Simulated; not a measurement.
# DyF, HSE06: a self-consistent calculation at fixed positions

Program: an electronic-structure code (development build), plane waves with its own PAW datasets. The cell is a known structure type with other elements put in, at an estimated volume. It was generated, and needn't be a real material.

## Input

Lengths are in Å, energies in eV and positions fractional. Keys for the starting density, mixing and convergence are left out.

```yaml
crystal:
  lattice:
    - [0.0, 2.600074, 2.600074]
    - [2.600074, 0.0, 2.600074]
    - [2.600074, 2.600074, 0.0]
  atoms:
    - { symbol: Dy, position: [0.0, 0.0, 0.0] }
    - { symbol: F, position: [0.5, 0.5, 0.5] }
kpoints:
  mp_grid: { grid: [4, 4, 4], shift: [0, 0, 0] }
magnetization:
  spin_polarized: false
scf:
  occupations: { method: fermi_dirac }
hamiltonian:
  pseudopotentials: { kind: paw }
  xc: hse06
basis:
  ecutwfc: 420
```

## Result

The hybrid ran on the mesh above. Its free energy and density were then corrected to a 6×6×6 mesh, by adding the change that a PBE run showed between the two meshes.

- Free energy: -11410.2631 eV per cell, -5705.1316 eV per atom (its zero depends on the PAW datasets)
- Valence electrons: 27
- Spin: not polarised

Electrons near each atom are the smooth valence density's integral over a sphere (radii in Å: Dy 1.40, F 0.96). The spheres may overlap, only waves up to 11 Å⁻¹ are summed, and the values aren't ionic charges.

| Atom | Electrons |
|---|---|
| Dy 1 | 17.96 |
| F 2 | 6.73 |

Long-wave Fourier components of the smooth valence density, as its integral over the cell times exp(-iG·r), in electrons:

| h k l | d, Å | Re | Im |
|---|---|---|---|
| 0 0 1 | 3.002 | 7.36 | 0.00 |
| 0 1 0 | 3.002 | 7.36 | 0.00 |
| 1 0 0 | 3.002 | 7.36 | 0.00 |
| 1 1 1 | 3.002 | 7.36 | 0.00 |
| 0 1 1 | 2.600 | 16.5 | 0.00 |
| 1 0 1 | 2.600 | 16.5 | 0.00 |
| 1 1 0 | 2.600 | 16.5 | 0.00 |
| 0 1 -1 | 1.839 | 11.5 | 0.00 |
| 1 0 -1 | 1.839 | 11.5 | 0.00 |
| 1 1 2 | 1.839 | 11.5 | 0.00 |
| 1 2 1 | 1.839 | 11.5 | 0.00 |
| 1 -1 0 | 1.839 | 11.5 | 0.00 |
| 2 1 1 | 1.839 | 11.5 | 0.00 |
| 0 1 2 | 1.568 | 3.21 | 0.00 |

A later search on this cell and these settings reached a lower state, so the state above isn't the ground state.
